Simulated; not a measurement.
# Cr2H2Yb, PBE +U: a self-consistent calculation at fixed positions

Program: an electronic-structure code (development build), plane waves with its own PAW datasets. The cell is a known structure type with other elements put in, at an estimated volume. It was generated, and needn't be a real material.

## Input

Lengths are in Å, energies in eV and positions fractional. Keys for the starting density, mixing and convergence are left out.

```yaml
crystal:
  lattice:
    - [3.74890011, 0.0, 0.0]
    - [-1.87445055, 3.24664466, 0.0]
    - [0.0, 0.0, 3.82736577]
  atoms:
    - { symbol: Cr, position: [0.3333, 0.6667, 0.5], spin: 3.0 }
    - { symbol: Cr, position: [0.6666, 0.3333, 0.5], spin: -3.0 }
    - { symbol: H, position: [0.6667, 0.3333, 0.0] }
    - { symbol: H, position: [0.3334, 0.6667, 0.0] }
    - { symbol: Yb, position: [0.0, 0.0, 0.0], spin: 1.0 }
kpoints:
  mp_grid: { grid: [6, 6, 5], shift: [0.0, 0.0, 0.0] }
magnetization:
  spin_polarized: true
scf:
  occupations: { method: methfessel_paxton, width: 0.0775 }
hamiltonian:
  pseudopotentials: { kind: paw }
  xc: pbe
  hubbard:
    projectors: all-electron-ortho-atomic
    sites:
      - { species: Cr, l: d, u_eff: 3.44 }
      - { species: Yb, l: f, u_eff: 6.91 }
basis:
  ecutwfc: 420
```

## Result

- Free energy: -20573.5608 eV per cell, -4114.7122 eV per atom (its zero depends on the PAW datasets)
- Energy extrapolated to zero smearing: -20573.5600 eV per cell
- Valence electrons: 54
- k-points at the start of the run: 60
- Spin: collinear
- Total spin moment of the cell: about 0.0 μB

Electrons near each atom are the smooth valence density's integral over a sphere (radii in Å: Cr 1.40, H 0.66, Yb 1.40). The spheres may overlap, only waves up to 11 Å⁻¹ are summed, and the values aren't ionic charges. The spin moments are the program's own, from other spheres that don't overlap.

| Atom | Electrons | Spin moment, μB |
|---|---|---|
| Cr 1 | 14.21 | 2.72 |
| Cr 2 | 14.21 | -2.73 |
| H 3 | 0.73 | 0.03 |
| H 4 | 0.73 | -0.03 |
| Yb 5 | 22.65 | 0.00 |

Long-wave Fourier components of the smooth valence density, as its integral over the cell times exp(-iG·r), in electrons:

| h k l | d, Å | Re | Im |
|---|---|---|---|
| 0 0 1 | 3.827 | -1.31 | 0.00 |
| 0 1 0 | 3.247 | 6.67 | 0.00 |
| 1 -1 0 | 3.247 | 6.67 | 0.00 |
| 1 0 0 | 3.247 | 6.67 | 0.00 |
| 0 1 1 | 2.476 | 22.1 | 0.00 |
| 0 1 -1 | 2.476 | 22.1 | 0.00 |
| 1 -1 1 | 2.476 | 22.1 | 0.00 |
| 1 -1 -1 | 2.476 | 22.1 | 0.00 |
| 1 0 1 | 2.476 | 22.1 | 0.00 |
| 1 0 -1 | 2.476 | 22.1 | 0.00 |
| 0 0 2 | 1.914 | 25.1 | 0.00 |
| 1 -2 0 | 1.875 | 24.4 | 0.00 |
| 1 1 0 | 1.875 | 24.4 | 0.00 |
| 2 -1 0 | 1.875 | 24.4 | 0.01 |

This state isn't known to be the ground state.
